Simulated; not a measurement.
# In4O12B4Si, a composed functional: a self-consistent calculation at fixed positions

Program: an electronic-structure code (development build), plane waves with its own PAW datasets. The cell is a crystal's, with a point defect. It was generated, and needn't be a real material.

## Input

Lengths are in Å, energies in eV and positions fractional. Keys for the starting density, mixing and convergence are left out.

```yaml
crystal:
  lattice:
    - [7.241461, 4.229015, -0.036867]
    - [-2.426524, 4.251019, 0.034271]
    - [-2.458134, 1.440988, 5.322283]
  atoms:
    - { symbol: In, position: [0.992038, 0.989025, 0.991173] }
    - { symbol: In, position: [0.498734, 0.489673, 0.995239] }
    - { symbol: In, position: [0.245977, 0.248445, 0.517448] }
    - { symbol: In, position: [0.767013, 0.743459, 0.512313] }
    - { symbol: O, position: [0.482905, 0.273875, 0.748123] }
    - { symbol: O, position: [0.957527, 0.78204, 0.739759] }
    - { symbol: O, position: [0.129713, 0.339299, 0.742914] }
    - { symbol: O, position: [0.615954, 0.83716, 0.765993] }
    - { symbol: O, position: [0.267174, 0.766147, 0.750398] }
    - { symbol: O, position: [0.769443, 0.261269, 0.728063] }
    - { symbol: O, position: [0.019449, 0.218977, 0.241924] }
    - { symbol: O, position: [0.516904, 0.721447, 0.268445] }
    - { symbol: O, position: [0.364499, 0.166996, 0.261596] }
    - { symbol: O, position: [0.887855, 0.651257, 0.238162] }
    - { symbol: O, position: [0.237423, 0.704701, 0.257174] }
    - { symbol: O, position: [0.751409, 0.237476, 0.24286] }
    - { symbol: B, position: [0.125404, 0.620948, 0.735227] }
    - { symbol: B, position: [0.638387, 0.11787, 0.746409] }
    - { symbol: B, position: [0.376373, 0.892033, 0.241576] }
    - { symbol: B, position: [0.874695, 0.363246, 0.240506] }
    - { symbol: Si, position: [0.766048, 0.44786, 0.915029] }
kpoints:
  mp_grid: { grid: [3, 4, 4], shift: [0.5, 0.5, 0.5] }
magnetization:
  spin_polarized: false
scf:
  occupations: { method: fermi_dirac }
  lower_state_search: "off"
hamiltonian:
  pseudopotentials: { kind: paw }
  xc: { exchange: r2scan, correlation: pbe }
basis:
  ecutwfc: 500
```

## Result

- Free energy: -30533.7731 eV per cell, -1453.9892 eV per atom (its zero depends on the PAW datasets)
- Energy extrapolated to zero smearing: -30533.7254 eV per cell
- Valence electrons: 140
- k-points at the start of the run: 24
- Spin: not polarised

Electrons near each atom are the smooth valence density's integral over a sphere (radii in Å: In 1.40, O 0.95, B 1.15, Si 1.40). The spheres may overlap, only waves up to 11 Å⁻¹ are summed, and the values aren't ionic charges.

| Atom | Electrons |
|---|---|
| In 1 | 11.57 |
| In 2 | 11.63 |
| In 3 | 11.61 |
| In 4 | 11.87 |
| O 5 | 5.85 |
| O 6 | 5.88 |
| O 7 | 5.96 |
| O 8 | 6.01 |
| O 9 | 5.91 |
| O 10 | 6.15 |
| O 11 | 5.91 |
| O 12 | 5.88 |
| O 13 | 5.88 |
| O 14 | 5.91 |
| O 15 | 5.84 |
| O 16 | 6.17 |
| B 17 | 4.55 |
| B 18 | 5.30 |
| B 19 | 4.79 |
| B 20 | 6.40 |
| Si 21 | 5.33 |

Long-wave Fourier components of the smooth valence density, as the integral over the cell of the density times exp(-iG·r), in electrons:

| h k l | d, Å | Re | Im |
|---|---|---|---|
| 1 0 0 | 8.090 | 2.59 | 3.59 |
| 0 0 1 | 5.298 | 1.16 | 3.84 |
| 1 0 -1 | 5.088 | 1.45 | 4.46 |
| 0 1 1 | 4.467 | -1.51 | 0.46 |
| 0 1 0 | 4.420 | -3.44 | -1.26 |
| 1 1 0 | 4.094 | 0.84 | -0.12 |
| 1 -1 -1 | 4.085 | -1.71 | -3.84 |
| 2 0 0 | 4.045 | -2.09 | 6.01 |
| 1 0 1 | 3.979 | -2.41 | 1.84 |
| 1 1 1 | 3.757 | 17.5 | -1.87 |
| 2 0 -1 | 3.722 | 16.5 | 1.86 |
| 1 -1 0 | 3.694 | 18.9 | -1.30 |
| 2 1 0 | 3.183 | -0.17 | 2.58 |
| 2 -1 -1 | 3.158 | 0.32 | -2.72 |

This state isn't known to be the ground state.
